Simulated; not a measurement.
# La4Zn10Pb2, r2SCAN: a self-consistent calculation at fixed positions

Program: an electronic-structure code (development build), plane waves with its own PAW datasets. The cell is a crystal's, with a point defect. It was generated, and needn't be a real material.

## Input

Lengths are in Å, energies in eV and positions fractional. Keys for the starting density, mixing and convergence are left out.

```yaml
crystal:
  lattice:
    - [4.631404, -0.045717, -0.108995]
    - [2.400197, -8.698189, -0.083902]
    - [0.219477, -0.032036, -9.26634]
  atoms:
    - { symbol: La, position: [0.792221, 0.399026, 0.746224] }
    - { symbol: La, position: [0.263696, 0.549107, 0.265333] }
    - { symbol: La, position: [0.015828, 0.022088, 0.944685] }
    - { symbol: La, position: [0.046014, 0.987187, 0.495001] }
    - { symbol: Zn, position: [0.425898, 0.128786, 0.721589] }
    - { symbol: Pb, position: [0.5529, 0.884707, 0.282593] }
    - { symbol: Zn, position: [0.09921, 0.64705, 0.899882] }
    - { symbol: Zn, position: [0.800799, 0.344249, 0.347787] }
    - { symbol: Zn, position: [0.885095, 0.331524, 0.118124] }
    - { symbol: Zn, position: [0.176776, 0.603633, 0.59418] }
    - { symbol: Pb, position: [0.375185, 0.298608, 0.00592] }
    - { symbol: Zn, position: [0.652445, 0.686347, 0.463317] }
    - { symbol: Zn, position: [0.648062, 0.683533, 0.005881] }
    - { symbol: Zn, position: [0.350611, 0.267319, 0.501403] }
    - { symbol: Zn, position: [0.58227, 0.803619, 0.739422] }
    - { symbol: Zn, position: [0.372108, 0.175747, 0.242737] }
kpoints:
  mp_grid: { grid: [4, 2, 2], shift: [0.0, 0.5, 0.5] }
magnetization:
  spin_polarized: false
scf:
  occupations: { method: fermi_dirac }
  lower_state_search: "off"
hamiltonian:
  pseudopotentials: { kind: paw }
  xc: r2scan
basis:
  ecutwfc: 500
```

## Result

- Free energy: -82159.5904 eV per cell, -5134.9744 eV per atom (its zero depends on the PAW datasets)
- Energy extrapolated to zero smearing: -82159.4616 eV per cell
- Valence electrons: 192
- k-points at the start of the run: 8
- Spin: not polarised

Electrons near each atom are the smooth valence density's integral over a sphere (radii in Å: La 1.40, Zn 1.40, Pb 1.40). The spheres may overlap, only waves up to 11 Å⁻¹ are summed, and the values aren't ionic charges.

| Atom | Electrons |
|---|---|
| La 1 | 8.13 |
| La 2 | 8.23 |
| La 3 | 8.14 |
| La 4 | 8.17 |
| Zn 5 | 11.31 |
| Pb 6 | 12.32 |
| Zn 7 | 11.25 |
| Zn 8 | 11.49 |
| Zn 9 | 11.76 |
| Zn 10 | 11.18 |
| Pb 11 | 12.41 |
| Zn 12 | 11.42 |
| Zn 13 | 11.26 |
| Zn 14 | 11.33 |
| Zn 15 | 11.08 |
| Zn 16 | 11.51 |

Long-wave Fourier components of the smooth valence density, as its integral over the cell times exp(-iG·r), in electrons:

| h k l | d, Å | Re | Im |
|---|---|---|---|
| 0 0 1 | 9.258 | -3.35 | -5.81 |
| 0 1 0 | 8.674 | -13.6 | -8.51 |
| 0 1 1 | 6.349 | -20.8 | -1.44 |
| 0 1 -1 | 6.311 | 12.8 | -6.08 |
| 0 0 2 | 4.629 | 3.40 | 6.66 |
| 1 1 0 | 4.492 | -31.0 | -6.44 |
| 1 0 0 | 4.449 | -22.2 | -3.97 |
| 0 2 0 | 4.337 | -34.0 | -8.03 |
| 1 1 1 | 4.119 | -9.64 | -1.22 |
| 0 1 2 | 4.095 | -25.9 | 9.54 |
| 1 0 1 | 4.080 | 14.6 | 8.23 |
| 0 1 -2 | 4.074 | -2.68 | 3.33 |
| 1 1 -1 | 3.969 | 14.0 | -0.15 |
| 1 0 -1 | 3.943 | 2.13 | 0.45 |

This state isn't known to be the ground state.
